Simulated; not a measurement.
# Mn2Pb2O6, PBE: a self-consistent calculation at fixed positions

Program: an electronic-structure code (development build), plane waves with its own PAW datasets. The cell is a known structure type with other elements put in, at an estimated volume. It was generated, and needn't be a real material.

## Input

Lengths are in Å, energies in eV and positions fractional. Keys for the starting density, mixing and convergence are left out.

```yaml
crystal:
  lattice:
    - [0.0, -3.120168, 4.552121]
    - [2.576026, -1.760545, -4.552121]
    - [3.335645, 1.760545, 4.552121]
  atoms:
    - { symbol: Mn, position: [0.6383, 0.3617, 0.0851] }
    - { symbol: Mn, position: [0.3617, 0.6383, 0.9149] }
    - { symbol: Pb, position: [0.8488, 0.1512, 0.4536] }
    - { symbol: Pb, position: [0.1512, 0.8488, 0.5464] }
    - { symbol: O, position: [0.04, 0.557, 0.744] }
    - { symbol: O, position: [0.443, 0.227, 0.744] }
    - { symbol: O, position: [0.773, 0.96, 0.744] }
    - { symbol: O, position: [0.96, 0.443, 0.256] }
    - { symbol: O, position: [0.557, 0.773, 0.256] }
    - { symbol: O, position: [0.227, 0.04, 0.256] }
kpoints:
  mp_grid: { grid: [4, 4, 4], shift: [0.0, 0.0, 0.5] }
magnetization:
  spin_polarized: false
scf:
  occupations: { method: methfessel_paxton, width: 0.0159 }
  lower_state_search: "off"
hamiltonian:
  pseudopotentials: { kind: paw }
  xc: pbe
basis:
  ecutwfc: 420
```

## Result

- Free energy: -35004.1966 eV per cell, -3500.4197 eV per atom (its zero depends on the PAW datasets)
- Energy extrapolated to zero smearing: -35004.1967 eV per cell
- Valence electrons: 94
- k-points at the start of the run: 12
- Spin: not polarised

Electrons near each atom are the smooth valence density's integral over a sphere (radii in Å: Mn 1.40, Pb 1.40, O 0.95). The spheres may overlap, only waves up to 11 Å⁻¹ are summed, and the values aren't ionic charges.

| Atom | Electrons |
|---|---|
| Mn 1 | 14.00 |
| Mn 2 | 14.00 |
| Pb 3 | 12.37 |
| Pb 4 | 12.37 |
| O 5 | 5.63 |
| O 6 | 5.63 |
| O 7 | 5.63 |
| O 8 | 5.63 |
| O 9 | 5.63 |
| O 10 | 5.63 |

Long-wave Fourier components of the smooth valence density, as the integral over the cell of the density times exp(-iG·r), in electrons:

| h k l | d, Å | Re | Im |
|---|---|---|---|
| 0 0 1 | 4.979 | 0.36 | 0.00 |
| 1 0 0 | 4.552 | -2.35 | 0.00 |
| 0 1 0 | 4.552 | -2.35 | 0.00 |
| 1 -1 1 | 4.552 | -2.35 | 0.00 |
| 1 0 1 | 4.026 | -14.1 | 0.00 |
| 1 -1 0 | 4.026 | -14.1 | 0.00 |
| 0 1 -1 | 4.026 | -14.1 | 0.00 |
| 1 0 -1 | 2.943 | -27.4 | 0.00 |
| 1 -1 2 | 2.943 | -27.4 | 0.00 |
| 0 1 1 | 2.943 | -27.4 | 0.00 |
| 1 -2 1 | 2.759 | 21.4 | 0.00 |
| 2 -1 1 | 2.759 | 21.4 | 0.00 |
| 1 1 0 | 2.759 | 21.4 | 0.00 |
| 1 -1 -1 | 2.533 | 5.99 | 0.00 |

This state isn't known to be the ground state. Spin polarisation was switched off, and a magnetic state may lie much lower.
